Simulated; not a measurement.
# Si2Cu2Pr2, PBE: a self-consistent calculation at fixed positions

Program: an electronic-structure code (development build), plane waves with its own PAW datasets. The cell matches entry 1542214 of the Crystallography Open Database, at 0.990 times its volume per atom.

## Input

Lengths are in Å, energies in eV and positions fractional. Keys for the starting density, mixing and convergence are left out.

```yaml
crystal:
  lattice:
    - [4.208363, 0.0, 0.0]
    - [-2.104181, 3.64455, 0.0]
    - [0.0, 0.0, 7.882457]
  atoms:
    - { symbol: Si, position: [0.3333, 0.6667, 0.75] }
    - { symbol: Si, position: [0.6666, 0.3333, 0.25] }
    - { symbol: Cu, position: [0.3333, 0.6667, 0.25] }
    - { symbol: Cu, position: [0.6666, 0.3333, 0.75] }
    - { symbol: Pr, position: [0.0, 0.0, 0.0] }
    - { symbol: Pr, position: [0.0, 0.0, 0.5] }
kpoints:
  mp_grid: { grid: [5, 5, 3], shift: [0.0, 0.0, 0.0] }
magnetization:
  spin_polarized: false
scf:
  occupations: { method: fermi_dirac }
  lower_state_search: "off"
hamiltonian:
  pseudopotentials: { kind: paw }
  xc: pbe
basis:
  ecutwfc: 420
```

## Result

- Free energy: -28393.6374 eV per cell, -4732.2729 eV per atom (its zero depends on the PAW datasets)
- Energy extrapolated to zero smearing: -28393.1789 eV per cell
- Valence electrons: 72
- k-points at the start of the run: 18
- Spin: not polarised

Electrons near each atom are the smooth valence density's integral over a sphere (radii in Å: Si 1.40, Cu 1.40, Pr 1.40). The spheres may overlap, only waves up to 11 Å⁻¹ are summed, and the values aren't ionic charges.

| Atom | Electrons |
|---|---|
| Si 1 | 3.44 |
| Si 2 | 3.44 |
| Cu 3 | 18.72 |
| Cu 4 | 18.72 |
| Pr 5 | 10.43 |
| Pr 6 | 10.43 |

Long-wave Fourier components of the smooth valence density, as its integral over the cell times exp(-iG·r), in electrons:

| h k l | d, Å | Re | Im |
|---|---|---|---|
| 0 0 2 | 3.941 | -20.8 | 0.00 |
| 0 1 0 | 3.645 | -3.31 | 0.00 |
| 1 0 0 | 3.644 | -3.32 | -0.01 |
| 1 -1 0 | 3.644 | -3.32 | -0.01 |
| 0 1 1 | 3.308 | 23.8 | 0.00 |
| 0 1 -1 | 3.308 | -23.8 | 0.00 |
| 1 0 1 | 3.308 | -23.8 | -0.01 |
| 1 0 -1 | 3.308 | 23.8 | 0.01 |
| 1 -1 1 | 3.308 | 23.8 | 0.01 |
| 1 -1 -1 | 3.308 | -23.8 | -0.01 |
| 0 1 2 | 2.676 | 23.7 | 0.00 |
| 0 1 -2 | 2.676 | 23.7 | 0.00 |
| 1 0 2 | 2.676 | 23.7 | 0.00 |
| 1 0 -2 | 2.676 | 23.7 | 0.00 |

This state isn't known to be the ground state.
